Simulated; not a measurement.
# La3Os2O10, PBE: a self-consistent calculation at fixed positions

Program: an electronic-structure code (development build), plane waves with its own PAW datasets. The cell matches entry 1004047 of the Crystallography Open Database, at 1.018 times its volume per atom.

## Input

Lengths are in Å, energies in eV and positions fractional. Keys for the starting density, mixing and convergence are left out.

```yaml
crystal:
  lattice:
    - [3.979746, 4.005906, 0.0]
    - [3.979746, -4.005906, 0.0]
    - [3.045998, 0.0, -6.312197]
  atoms:
    - { symbol: La, position: [0.5, 0.5, 0.0] }
    - { symbol: La, position: [0.24319, 0.75681, 0.5] }
    - { symbol: La, position: [0.75681, 0.24319, 0.5] }
    - { symbol: Os, position: [0.13397, 0.13397, 0.82162] }
    - { symbol: Os, position: [0.86603, 0.86603, 0.17838] }
    - { symbol: O, position: [0.86059, 0.86059, 0.8941] }
    - { symbol: O, position: [0.13941, 0.13941, 0.1059] }
    - { symbol: O, position: [0.37728, 0.90258, 0.78779] }
    - { symbol: O, position: [0.09742, 0.62272, 0.21221] }
    - { symbol: O, position: [0.62272, 0.09742, 0.21221] }
    - { symbol: O, position: [0.90258, 0.37728, 0.78779] }
    - { symbol: O, position: [0.40242, 0.40242, 0.71862] }
    - { symbol: O, position: [0.59758, 0.59758, 0.28138] }
    - { symbol: O, position: [0.17857, 0.17857, 0.52311] }
    - { symbol: O, position: [0.82143, 0.82143, 0.47689] }
kpoints:
  mp_grid: { grid: [4, 4, 3], shift: [0.0, 0.0, 0.0] }
magnetization:
  spin_polarized: false
scf:
  occupations: { method: fermi_dirac }
  lower_state_search: "off"
hamiltonian:
  pseudopotentials: { kind: paw }
  xc: pbe
basis:
  ecutwfc: 420
```

## Result

- Free energy: -47203.8929 eV per cell, -3146.9262 eV per atom (its zero depends on the PAW datasets)
- Energy extrapolated to zero smearing: -47203.8017 eV per cell
- Valence electrons: 125
- k-points at the start of the run: 17
- Spin: not polarised

Electrons near each atom are the smooth valence density's integral over a sphere (radii in Å: La 1.40, Os 1.40, O 0.95). The spheres may overlap, only waves up to 11 Å⁻¹ are summed, and the values aren't ionic charges.

| Atom | Electrons |
|---|---|
| La 1 | 8.15 |
| La 2 | 8.17 |
| La 3 | 8.17 |
| Os 4 | 15.75 |
| Os 5 | 15.75 |
| O 6 | 5.69 |
| O 7 | 5.69 |
| O 8 | 5.69 |
| O 9 | 5.69 |
| O 10 | 5.69 |
| O 11 | 5.69 |
| O 12 | 5.76 |
| O 13 | 5.76 |
| O 14 | 5.70 |
| O 15 | 5.70 |

Long-wave Fourier components of the smooth valence density, as its integral over the cell times exp(-iG·r), in electrons:

| h k l | d, Å | Re | Im |
|---|---|---|---|
| 0 0 1 | 6.312 | 4.26 | 0.00 |
| 0 1 0 | 5.342 | 14.2 | 0.00 |
| 1 0 0 | 5.342 | 14.2 | 0.00 |
| 0 1 1 | 4.943 | 22.7 | 0.00 |
| 1 0 1 | 4.943 | 22.7 | 0.00 |
| 1 -1 0 | 4.006 | 26.9 | 0.00 |
| 1 1 1 | 3.937 | 21.2 | 0.00 |
| 1 1 0 | 3.584 | 5.18 | 0.00 |
| 0 1 -1 | 3.550 | -14.2 | 0.00 |
| 1 0 -1 | 3.550 | -14.2 | 0.00 |
| 1 -1 1 | 3.382 | 14.6 | 0.00 |
| 1 -1 -1 | 3.382 | 14.6 | 0.00 |
| 0 1 2 | 3.211 | -0.11 | 0.00 |
| 1 0 2 | 3.211 | -0.11 | 0.00 |

This state isn't known to be the ground state.
